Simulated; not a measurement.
# Ni4H2, r2SCAN: a self-consistent calculation at fixed positions

Program: an electronic-structure code (development build), plane waves with its own PAW datasets. The cell is a known structure type with other elements put in, at an estimated volume. It was generated, and needn't be a real material.

## Input

Lengths are in Å, energies in eV and positions fractional. Keys for the starting density, mixing and convergence are left out.

```yaml
crystal:
  lattice:
    - [0.0, 2.902332, 2.902332]
    - [2.902332, 0.0, 2.902332]
    - [2.902332, 2.902332, 0.0]
  atoms:
    - { symbol: Ni, position: [0.625, 0.625, 0.625] }
    - { symbol: Ni, position: [0.125, 0.625, 0.625] }
    - { symbol: Ni, position: [0.625, 0.625, 0.125] }
    - { symbol: Ni, position: [0.625, 0.125, 0.625] }
    - { symbol: H, position: [0.0, 0.0, 0.0] }
    - { symbol: H, position: [0.25, 0.25, 0.25] }
kpoints:
  mp_grid: { grid: [5, 5, 5], shift: [0.0, 0.0, 0.0] }
magnetization:
  spin_polarized: false
scf:
  occupations: { method: fermi_dirac }
  lower_state_search: "off"
hamiltonian:
  pseudopotentials: { kind: paw }
  xc: r2scan
basis:
  ecutwfc: 500
```

## Result

- Free energy: -23402.5544 eV per cell, -3900.4257 eV per atom (its zero depends on the PAW datasets)
- Energy extrapolated to zero smearing: -23402.4831 eV per cell
- Valence electrons: 74
- k-points at the start of the run: 10
- Spin: not polarised

Electrons near each atom are the smooth valence density's integral over a sphere (radii in Å: Ni 1.38, H 0.66). The spheres may overlap, only waves up to 11 Å⁻¹ are summed, and the values aren't ionic charges.

| Atom | Electrons |
|---|---|
| Ni 1 | 19.28 |
| Ni 2 | 19.28 |
| Ni 3 | 19.28 |
| Ni 4 | 19.28 |
| H 5 | 0.49 |
| H 6 | 0.49 |

Long-wave Fourier components of the smooth valence density, as its integral over the cell times exp(-iG·r), in electrons:

| h k l | d, Å | Re | Im |
|---|---|---|---|
| 0 0 1 | 3.351 | -19.6 | 19.6 |
| 0 1 0 | 3.351 | -19.6 | 19.6 |
| 1 0 0 | 3.351 | -19.6 | 19.6 |
| 1 1 1 | 3.351 | -19.6 | -19.6 |
| 1 2 1 | 2.052 | 0.76 | 0.00 |
| 2 1 1 | 2.052 | 0.76 | 0.00 |
| 0 1 -1 | 2.052 | 0.76 | 0.00 |
| 1 0 -1 | 2.052 | 0.76 | 0.00 |
| 1 1 2 | 2.052 | 0.76 | 0.00 |
| 1 -1 0 | 2.052 | 0.76 | 0.00 |
| 0 1 2 | 1.750 | 13.4 | 13.4 |
| 0 2 1 | 1.750 | 13.4 | 13.4 |
| 1 0 2 | 1.750 | 13.4 | 13.4 |
| 1 2 2 | 1.750 | 13.4 | -13.4 |

This state isn't known to be the ground state.
